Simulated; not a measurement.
# Pr2P2, PBE with spin-orbit coupling: a self-consistent calculation at fixed positions

Program: an electronic-structure code (development build), plane waves with its own PAW datasets. The cell is a known structure type with other elements put in, at an estimated volume. It was generated, and needn't be a real material.

## Input

Lengths are in Å, energies in eV and positions fractional. Keys for the starting density, mixing and convergence are left out.

```yaml
crystal:
  lattice:
    - [0.0, 5.831368, 5.831368]
    - [2.915684, 0.0, 2.915684]
    - [2.915684, 2.915684, 0.0]
  atoms:
    - { symbol: Pr, position: [0.0, 0.0, 0.0], spin: 2, spin_axis: [0.70711, 0.70711, 0.0] }
    - { symbol: Pr, position: [0.5, 0.0, 0.0], spin: 2, spin_axis: [0.70711, 0.70711, 0.0] }
    - { symbol: P, position: [0.25, 0.5, 0.5] }
    - { symbol: P, position: [0.75, 0.5, 0.5] }
kpoints:
  mp_grid: { grid: [3, 5, 5], shift: [0.0, 0.5, 0.5] }
magnetization:
  noncollinear: true
  spin_orbit: true
scf:
  occupations: { method: fermi_dirac }
hamiltonian:
  pseudopotentials: { kind: paw_fr }
  xc: pbe
basis:
  ecutwfc: 420
```

## Result

- Free energy: -15399.7468 eV per cell, -3849.9367 eV per atom (its zero depends on the PAW datasets)
- Energy extrapolated to zero smearing: -15399.5602 eV per cell
- Valence electrons: 36
- k-points at the start of the run: 38
- Spin: spinor wavefunctions
- Total spin moment of the cell: about (-1.5, 2.3, 2.3) μB

Electrons near each atom are the smooth valence density's integral over a sphere (radii in Å: Pr 1.40, P 1.39). The spheres may overlap, only waves up to 11 Å⁻¹ are summed, and the values aren't ionic charges. The spin moments are the program's own, under a smooth weight round each atom that overlaps its neighbours', so an atom can show some of a neighbour's spin and they needn't add up to the total.

| Atom | Electrons | Spin moment (x, y, z), μB |
|---|---|---|
| Pr 1 | 10.41 | -0.69, 1.05, 1.04 |
| Pr 2 | 10.41 | -0.69, 1.05, 1.04 |
| P 3 | 4.59 | 0.02, -0.03, -0.03 |
| P 4 | 4.59 | 0.02, -0.03, -0.03 |

Long-wave Fourier components of the smooth valence density, as its integral over the cell times exp(-iG·r), in electrons:

| h k l | d, Å | Re | Im |
|---|---|---|---|
| 0 0 1 | 3.367 | 8.36 | 0.00 |
| 0 1 0 | 3.367 | 8.36 | 0.00 |
| 2 0 0 | 3.367 | 8.34 | 0.00 |
| 2 1 1 | 3.367 | 8.36 | 0.00 |
| 0 1 1 | 2.916 | 14.2 | 0.00 |
| 2 0 1 | 2.916 | 14.2 | 0.00 |
| 2 1 0 | 2.916 | 14.2 | 0.00 |
| 0 1 -1 | 2.062 | 6.06 | 0.00 |
| 2 0 -1 | 2.062 | 6.05 | 0.00 |
| 2 1 2 | 2.062 | 6.06 | 0.00 |
| 2 2 1 | 2.062 | 6.06 | 0.00 |
| 2 -1 0 | 2.062 | 6.05 | 0.00 |
| 4 1 1 | 2.062 | 6.05 | 0.00 |
| 0 1 2 | 1.758 | 3.16 | 0.00 |

This state isn't known to be the ground state. An open f shell has many self-consistent states, and a run often ends in a higher one.
